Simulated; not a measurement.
# NaTiSe2, HSE06: a self-consistent calculation at fixed positions

Program: an electronic-structure code (development build), plane waves with its own PAW datasets. The cell is a crystal's, with a point defect. It was generated, and needn't be a real material.

## Input

Lengths are in Å, energies in eV and positions fractional. Keys for the starting density, mixing and convergence are left out.

```yaml
crystal:
  lattice:
    - [1.911671, 3.449407, -0.010965]
    - [-2.017299, 3.510392, -0.07048]
    - [0.136786, -2.400186, 6.775606]
  atoms:
    - { symbol: Na, position: [0.026973, 0.084534, 0.972073] }
    - { symbol: Ti, position: [0.447291, 0.46586, 0.457057] }
    - { symbol: Se, position: [0.340317, 0.18865, 0.737696] }
    - { symbol: Se, position: [0.72575, 0.838474, 0.262909] }
kpoints:
  mp_grid: { grid: [3, 3, 2], shift: [0, 0, 0] }
magnetization:
  spin_polarized: false
scf:
  occupations: { method: methfessel_paxton, width: 0.0366 }
hamiltonian:
  pseudopotentials: { kind: paw }
  xc: hse06
basis:
  ecutwfc: 420
```

## Result

The hybrid ran on the mesh above. Its free energy and density were then corrected to a 5×5×3 mesh, by adding the change that a PBE run showed between the two meshes.

- Free energy: -14930.0855 eV per cell, -3732.5214 eV per atom (its zero depends on the PAW datasets)
- Valence electrons: 53
- k-points at the start of the run: 10
- Spin: not polarised

Electrons near each atom are the smooth valence density's integral over a sphere (radii in Å: Na 1.40, Ti 1.40, Se 1.40). The spheres may overlap, only waves up to 11 Å⁻¹ are summed, and the values aren't ionic charges.

| Atom | Electrons |
|---|---|
| Na 1 | 8.39 |
| Ti 2 | 10.58 |
| Se 3 | 15.01 |
| Se 4 | 15.19 |

Long-wave Fourier components of the smooth valence density, as its integral over the cell times exp(-iG·r), in electrons:

| h k l | d, Å | Re | Im |
|---|---|---|---|
| 0 0 1 | 6.745 | -4.37 | -1.26 |
| 1 1 -1 | 3.441 | -3.81 | -7.31 |
| 0 1 0 | 3.393 | 9.07 | -6.18 |
| 0 0 2 | 3.372 | -10.0 | 6.54 |
| 1 0 0 | 3.338 | -8.52 | -1.99 |
| 0 1 -1 | 3.316 | -8.47 | -3.10 |
| 1 1 0 | 3.266 | -10.2 | 6.19 |
| 1 0 -1 | 3.189 | -6.22 | 2.34 |
| 1 1 -2 | 2.897 | 30.6 | -11.7 |
| 1 0 1 | 2.827 | 31.8 | -0.24 |
| 0 1 1 | 2.809 | 29.7 | -0.64 |
| 0 1 -2 | 2.682 | -8.39 | -2.35 |
| 1 1 1 | 2.608 | 4.69 | -8.93 |
| 1 0 -2 | 2.574 | 8.72 | -3.80 |

This state isn't known to be the ground state.
